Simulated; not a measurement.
# Au4Tm2Si4, r2SCAN: a self-consistent calculation at fixed positions

Program: an electronic-structure code (development build), plane waves with its own PAW datasets. The cell is a known structure type with other elements put in, at an estimated volume. It was generated, and needn't be a real material.

## Input

Lengths are in Å, energies in eV and positions fractional. Keys for the starting density, mixing and convergence are left out.

```yaml
crystal:
  lattice:
    - [2.15552481, 6.46657544, -5.18635138]
    - [4.31105063, 0.0, 0.0]
    - [-2.15552481, 2.15552581, 5.18635138]
  atoms:
    - { symbol: Au, position: [0.125, 0.25, 0.625] }
    - { symbol: Au, position: [0.625, 0.25, 0.125] }
    - { symbol: Au, position: [0.375, 0.75, 0.875] }
    - { symbol: Au, position: [0.875, 0.75, 0.375] }
    - { symbol: Tm, position: [0.0, 0.0, 0.0], spin: 2.0 }
    - { symbol: Tm, position: [0.5, 0.0, 0.5], spin: 2.0 }
    - { symbol: Si, position: [0.30595, 0.3881, 0.08215] }
    - { symbol: Si, position: [0.80595, 0.3881, 0.58215] }
    - { symbol: Si, position: [0.19405, 0.6119, 0.41785] }
    - { symbol: Si, position: [0.69405, 0.6119, 0.91785] }
kpoints:
  mp_grid: { grid: [3, 5, 4], shift: [0.0, 0.0, 0.0] }
magnetization:
  spin_polarized: true
scf:
  occupations: { method: methfessel_paxton, width: 0.0211 }
hamiltonian:
  pseudopotentials: { kind: paw }
  xc: r2scan
basis:
  ecutwfc: 500
```

## Result

- Free energy: -81061.5279 eV per cell, -8106.1528 eV per atom (its zero depends on the PAW datasets)
- Energy extrapolated to zero smearing: -81061.5277 eV per cell
- Valence electrons: 138
- k-points at the start of the run: 31
- Spin: collinear
- Total spin moment of the cell: about 3.0 μB

Electrons near each atom are the smooth valence density's integral over a sphere (radii in Å: Au 1.40, Tm 1.40, Si 1.40). The spheres may overlap, only waves up to 11 Å⁻¹ are summed, and the values aren't ionic charges. The spin moments are the program's own, from other spheres that don't overlap.

| Atom | Electrons | Spin moment, μB |
|---|---|---|
| Au 1 | 18.02 | 0.00 |
| Au 2 | 18.02 | 0.00 |
| Au 3 | 18.02 | 0.00 |
| Au 4 | 18.02 | 0.00 |
| Tm 5 | 20.68 | 1.50 |
| Tm 6 | 20.68 | 1.50 |
| Si 7 | 3.50 | 0.00 |
| Si 8 | 3.50 | 0.00 |
| Si 9 | 3.50 | 0.00 |
| Si 10 | 3.50 | 0.00 |

Long-wave Fourier components of the smooth valence density, as its integral over the cell times exp(-iG·r), in electrons:

| h k l | d, Å | Re | Im |
|---|---|---|---|
| 1 0 -1 | 5.186 | -22.8 | 0.00 |
| 1 0 1 | 3.981 | 30.0 | 0.00 |
| 1 1 -1 | 3.981 | 30.0 | 0.00 |
| 0 1 0 | 3.981 | 30.0 | 0.00 |
| 2 0 0 | 3.981 | 30.0 | 0.00 |
| 1 -1 1 | 3.048 | -11.6 | 0.00 |
| 2 1 0 | 3.048 | -11.6 | 0.00 |
| 0 0 2 | 2.697 | 30.7 | 0.00 |
| 1 -1 -1 | 2.697 | 30.8 | 0.00 |
| 2 1 -2 | 2.697 | 30.7 | 0.00 |
| 3 0 -1 | 2.697 | 30.8 | 0.00 |
| 0 1 -2 | 2.628 | 70.5 | 0.00 |
| 1 1 1 | 2.628 | 70.5 | 0.00 |
| 2 -1 0 | 2.628 | 70.5 | 0.00 |

This state isn't known to be the ground state. An open f shell has many self-consistent states, and a run often ends in a higher one.
